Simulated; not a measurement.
# InW2, a composed functional: a self-consistent calculation at fixed positions

Program: an electronic-structure code (development build), plane waves with its own PAW datasets. The cell is a known structure type with other elements put in, at an estimated volume. It was generated, and needn't be a real material.

## Input

Lengths are in Å, energies in eV and positions fractional. Keys for the starting density, mixing and convergence are left out.

```yaml
crystal:
  lattice:
    - [3.58445728, 0.0, 0.0]
    - [-1.79222813, 3.10423278, 0.0]
    - [-1.79222813, 1.0347446, 6.04438163]
  atoms:
    - { symbol: In, position: [0.0, 0.0, 0.0] }
    - { symbol: W, position: [0.25, 0.75, 0.75] }
    - { symbol: W, position: [0.75, 0.25, 0.25] }
kpoints:
  mp_grid: { grid: [6, 6, 3], shift: [0.5, 0.5, 0.0] }
magnetization:
  spin_polarized: false
scf:
  occupations: { method: fermi_dirac, width: 0.0454 }
  lower_state_search: "off"
hamiltonian:
  pseudopotentials: { kind: paw }
  xc: { exchange: r2scan, correlation: pbe }
basis:
  ecutwfc: 500
```

## Result

- Free energy: -26392.7754 eV per cell, -8797.5918 eV per atom (its zero depends on the PAW datasets)
- Energy extrapolated to zero smearing: -26392.7638 eV per cell
- Valence electrons: 41
- k-points at the start of the run: 33
- Spin: not polarised

Electrons near each atom are the smooth valence density's integral over a sphere (radii in Å: In 1.40, W 1.40). The spheres may overlap, only waves up to 11 Å⁻¹ are summed, and the values aren't ionic charges.

| Atom | Electrons |
|---|---|
| In 1 | 12.36 |
| W 2 | 12.11 |
| W 3 | 12.11 |

Long-wave Fourier components of the smooth valence density, as its integral over the cell times exp(-iG·r), in electrons:

| h k l | d, Å | Re | Im |
|---|---|---|---|
| 0 0 1 | 6.044 | 11.1 | 0.00 |
| 1 0 0 | 3.060 | 7.66 | 0.00 |
| 0 1 0 | 3.060 | 7.66 | 0.00 |
| 1 -1 -1 | 3.060 | 7.66 | 0.00 |
| 0 0 2 | 3.022 | -6.97 | 0.00 |
| 0 1 1 | 2.937 | -6.64 | 0.00 |
| 1 0 -1 | 2.937 | -6.64 | 0.00 |
| 1 -1 0 | 2.937 | -6.64 | 0.00 |
| 1 0 1 | 2.561 | 18.3 | 0.00 |
| 0 1 -1 | 2.561 | 18.3 | 0.00 |
| 1 -1 -2 | 2.561 | 18.3 | 0.00 |
| 0 1 2 | 2.358 | 5.71 | 0.00 |
| 1 0 -2 | 2.358 | 5.71 | 0.00 |
| 1 -1 1 | 2.358 | 5.71 | 0.00 |

This state isn't known to be the ground state.
